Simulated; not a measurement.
# TaH2, RPBE: a self-consistent calculation at fixed positions

Program: an electronic-structure code (development build), plane waves with its own PAW datasets. The cell is a known structure type with other elements put in, then strained and with its atoms displaced. It was generated, and needn't be a real material.

## Input

Lengths are in Å, energies in eV and positions fractional. Keys for the starting density, mixing and convergence are left out.

```yaml
crystal:
  lattice:
    - [1.518021, 2.676674, 0.051169]
    - [-1.608739, 2.72905, 0.054758]
    - [-0.003738, 0.063685, 3.203287]
  atoms:
    - { symbol: Ta, position: [0.040852, 0.002891, 0.972322] }
    - { symbol: H, position: [0.359305, 0.255307, 0.536794] }
    - { symbol: H, position: [0.621444, 0.728559, 0.442003] }
kpoints:
  mp_grid: { grid: [7, 7, 6], shift: [0.5, 0.0, 0.0] }
magnetization:
  spin_polarized: false
scf:
  occupations: { method: gaussian, width: 0.1385 }
  lower_state_search: "off"
hamiltonian:
  pseudopotentials: { kind: paw }
  xc: rpbe
basis:
  ecutwfc: 420
```

## Result

- Free energy: -9974.8976 eV per cell, -3324.9659 eV per atom (its zero depends on the PAW datasets)
- Energy extrapolated to zero smearing: -9974.8882 eV per cell
- Valence electrons: 15
- k-points at the start of the run: 148
- Spin: not polarised

Electrons near each atom are the smooth valence density's integral over a sphere (radii in Å: Ta 1.40, H 0.66). The spheres may overlap, only waves up to 11 Å⁻¹ are summed, and the values aren't ionic charges.

| Atom | Electrons |
|---|---|
| Ta 1 | 11.04 |
| H 2 | 0.61 |
| H 3 | 0.59 |

Long-wave Fourier components of the smooth valence density, as its integral over the cell times exp(-iG·r), in electrons:

| h k l | d, Å | Re | Im |
|---|---|---|---|
| 0 0 1 | 3.201 | 5.71 | 1.16 |
| 0 1 0 | 2.745 | 5.69 | -0.12 |
| 1 1 0 | 2.700 | 4.62 | -1.67 |
| 1 0 0 | 2.667 | 4.56 | -1.51 |
| 0 1 1 | 2.106 | 4.12 | 0.65 |
| 1 1 1 | 2.105 | 4.09 | -0.31 |
| 1 0 1 | 2.068 | 4.37 | -0.17 |
| 0 1 -1 | 2.062 | 3.38 | -0.69 |
| 1 0 -1 | 2.031 | 3.53 | -1.44 |
| 1 1 -1 | 2.025 | 3.88 | -1.44 |
| 0 0 2 | 1.601 | 2.41 | 0.77 |
| 1 2 0 | 1.583 | 2.28 | -0.48 |
| 1 -1 0 | 1.563 | 2.24 | -0.45 |
| 2 1 0 | 1.538 | 2.01 | -0.81 |

This state isn't known to be the ground state.
